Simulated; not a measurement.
# Co2N2, PBE +U: a self-consistent calculation at fixed positions

Program: an electronic-structure code (development build), plane waves with its own PAW datasets. The cell is a known structure type with other elements put in, at an estimated volume. It was generated, and needn't be a real material.

## Input

Lengths are in Å, energies in eV and positions fractional. Keys for the starting density, mixing and convergence are left out.

```yaml
crystal:
  lattice:
    - [4.14359321, 2.0717966, 2.0717966]
    - [2.0717966, 4.14359321, 2.0717966]
    - [2.0717966, 2.0717966, 4.14359321]
  atoms:
    - { symbol: Co, position: [0.0, 0.0, 0.0], spin: 4.0 }
    - { symbol: Co, position: [0.5, 0.5, 0.5], spin: 4.0 }
    - { symbol: "N", position: [0.25, 0.25, 0.25] }
    - { symbol: "N", position: [0.75, 0.75, 0.75] }
kpoints:
  mp_grid: { grid: [7, 7, 7], shift: [0.0, 0.0, 0.0] }
magnetization:
  spin_polarized: true
scf:
  occupations: { method: fermi_dirac }
hamiltonian:
  pseudopotentials: { kind: paw }
  xc: pbe
  hubbard:
    projectors: all-electron-ortho-atomic
    sites: [{ species: Co, l: d, u_eff: 2.63 }]
basis:
  ecutwfc: 420
```

## Result

- Free energy: -11014.8457 eV per cell, -2753.7114 eV per atom (its zero depends on the PAW datasets)
- Energy extrapolated to zero smearing: -11014.8280 eV per cell
- Valence electrons: 44
- k-points at the start of the run: 172 (the crystal's symmetry wasn't imposed)
- Spin: collinear
- Total spin moment of the cell: about 4.0 μB

Electrons near each atom are the smooth valence density's integral over a sphere (radii in Å: Co 1.39, N 1.02). The spheres may overlap, only waves up to 11 Å⁻¹ are summed, and the values aren't ionic charges. The spin moments are the program's own, from other spheres that don't overlap.

| Atom | Electrons | Spin moment, μB |
|---|---|---|
| Co 1 | 17.04 | 1.96 |
| Co 2 | 17.04 | 1.99 |
| N 3 | 4.88 | -0.08 |
| N 4 | 4.88 | -0.08 |

Long-wave Fourier components of the smooth valence density, as its integral over the cell times exp(-iG·r), in electrons:

| h k l | d, Å | Re | Im |
|---|---|---|---|
| 0 1 0 | 2.499 | 0.05 | 0.00 |
| 0 0 1 | 2.499 | 0.05 | 0.00 |
| 1 0 0 | 2.499 | 0.05 | 0.00 |
| 0 1 1 | 2.392 | 16.5 | 0.00 |
| 1 0 1 | 2.392 | 16.5 | 0.00 |
| 1 1 0 | 2.392 | 16.5 | 0.00 |
| 2 2 2 | 2.392 | 16.5 | 0.00 |
| 1 2 1 | 2.072 | 24.0 | 0.00 |
| 1 1 2 | 2.072 | 24.0 | 0.00 |
| 2 1 1 | 2.072 | 24.0 | 0.00 |
| 2 2 1 | 1.901 | -0.10 | 0.00 |
| 2 1 2 | 1.901 | -0.10 | 0.00 |
| 3 2 2 | 1.595 | -0.15 | 0.00 |
| 3 3 3 | 1.595 | -0.08 | 0.00 |

This state isn't known to be the ground state.
